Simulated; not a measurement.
# Ge4Se8Tl4, r2SCAN: a self-consistent calculation at fixed positions

Program: an electronic-structure code (development build), plane waves with its own PAW datasets. The cell is a known structure type with other elements put in, at an estimated volume. It was generated, and needn't be a real material.

## Input

Lengths are in Å, energies in eV and positions fractional. Keys for the starting density, mixing and convergence are left out.

```yaml
crystal:
  lattice:
    - [8.782103, 0.0, 0.0]
    - [0.0, 3.937865, 0.0]
    - [4.235661, 0.0, 11.395732]
  atoms:
    - { symbol: Ge, position: [0.581, 0.241, 0.6113] }
    - { symbol: Ge, position: [0.419, 0.741, 0.3887] }
    - { symbol: Ge, position: [0.1878, 0.246, 0.8875] }
    - { symbol: Ge, position: [0.8122, 0.746, 0.1125] }
    - { symbol: Se, position: [0.6053, 0.249, 0.1184] }
    - { symbol: Se, position: [0.3947, 0.749, 0.8816] }
    - { symbol: Tl, position: [0.0538, 0.2377, 0.6449] }
    - { symbol: Tl, position: [0.9462, 0.7377, 0.3551] }
    - { symbol: Se, position: [0.6558, 0.241, 0.3949] }
    - { symbol: Se, position: [0.3442, 0.741, 0.6051] }
    - { symbol: Tl, position: [0.6852, 0.25, 0.8595] }
    - { symbol: Tl, position: [0.3148, 0.75, 0.1405] }
    - { symbol: Se, position: [0.2085, 0.245, 0.3921] }
    - { symbol: Se, position: [0.7915, 0.745, 0.6079] }
    - { symbol: Se, position: [0.0613, 0.242, 0.1041] }
    - { symbol: Se, position: [0.9387, 0.742, 0.8959] }
kpoints:
  mp_grid: { grid: [3, 5, 2], shift: [0.0, 0.5, 0.5] }
magnetization:
  spin_polarized: false
scf:
  occupations: { method: fermi_dirac }
  lower_state_search: "off"
hamiltonian:
  pseudopotentials: { kind: paw }
  xc: r2scan
basis:
  ecutwfc: 500
```

## Result

- Free energy: -106874.0609 eV per cell, -6679.6288 eV per atom (its zero depends on the PAW datasets)
- Energy extrapolated to zero smearing: -106873.8889 eV per cell
- Valence electrons: 236
- k-points at the start of the run: 9
- Spin: not polarised

Electrons near each atom are the smooth valence density's integral over a sphere (radii in Å: Ge 1.40, Se 1.40, Tl 1.40). The spheres may overlap, only waves up to 11 Å⁻¹ are summed, and the values aren't ionic charges.

| Atom | Electrons |
|---|---|
| Ge 1 | 12.63 |
| Ge 2 | 12.63 |
| Ge 3 | 12.65 |
| Ge 4 | 12.65 |
| Se 5 | 14.98 |
| Se 6 | 14.98 |
| Tl 7 | 11.21 |
| Tl 8 | 11.21 |
| Se 9 | 14.98 |
| Se 10 | 14.98 |
| Tl 11 | 11.20 |
| Tl 12 | 11.20 |
| Se 13 | 14.96 |
| Se 14 | 14.96 |
| Se 15 | 14.97 |
| Se 16 | 14.97 |

Long-wave Fourier components of the smooth valence density, as its integral over the cell times exp(-iG·r), in electrons:

| h k l | d, Å | Re | Im |
|---|---|---|---|
| 0 0 1 | 11.396 | -0.82 | 0.00 |
| 1 0 0 | 8.232 | -4.95 | 0.00 |
| 1 0 1 | 8.157 | 17.3 | 0.00 |
| 1 0 -1 | 5.785 | 17.1 | 0.00 |
| 1 0 2 | 5.707 | 16.4 | 0.00 |
| 0 0 2 | 5.698 | 21.3 | 0.00 |
| 2 0 1 | 4.391 | -2.16 | 0.00 |
| 2 0 0 | 4.116 | -9.64 | 0.00 |
| 2 0 2 | 4.078 | -11.2 | 0.00 |
| 1 0 -2 | 4.068 | -21.3 | 0.00 |
| 1 0 3 | 4.023 | 11.7 | 0.00 |
| 0 0 3 | 3.799 | -3.49 | 0.00 |
| 0 1 1 | 3.722 | -8.21 | -0.04 |
| 0 1 -1 | 3.722 | 8.21 | 0.04 |

This state isn't known to be the ground state.
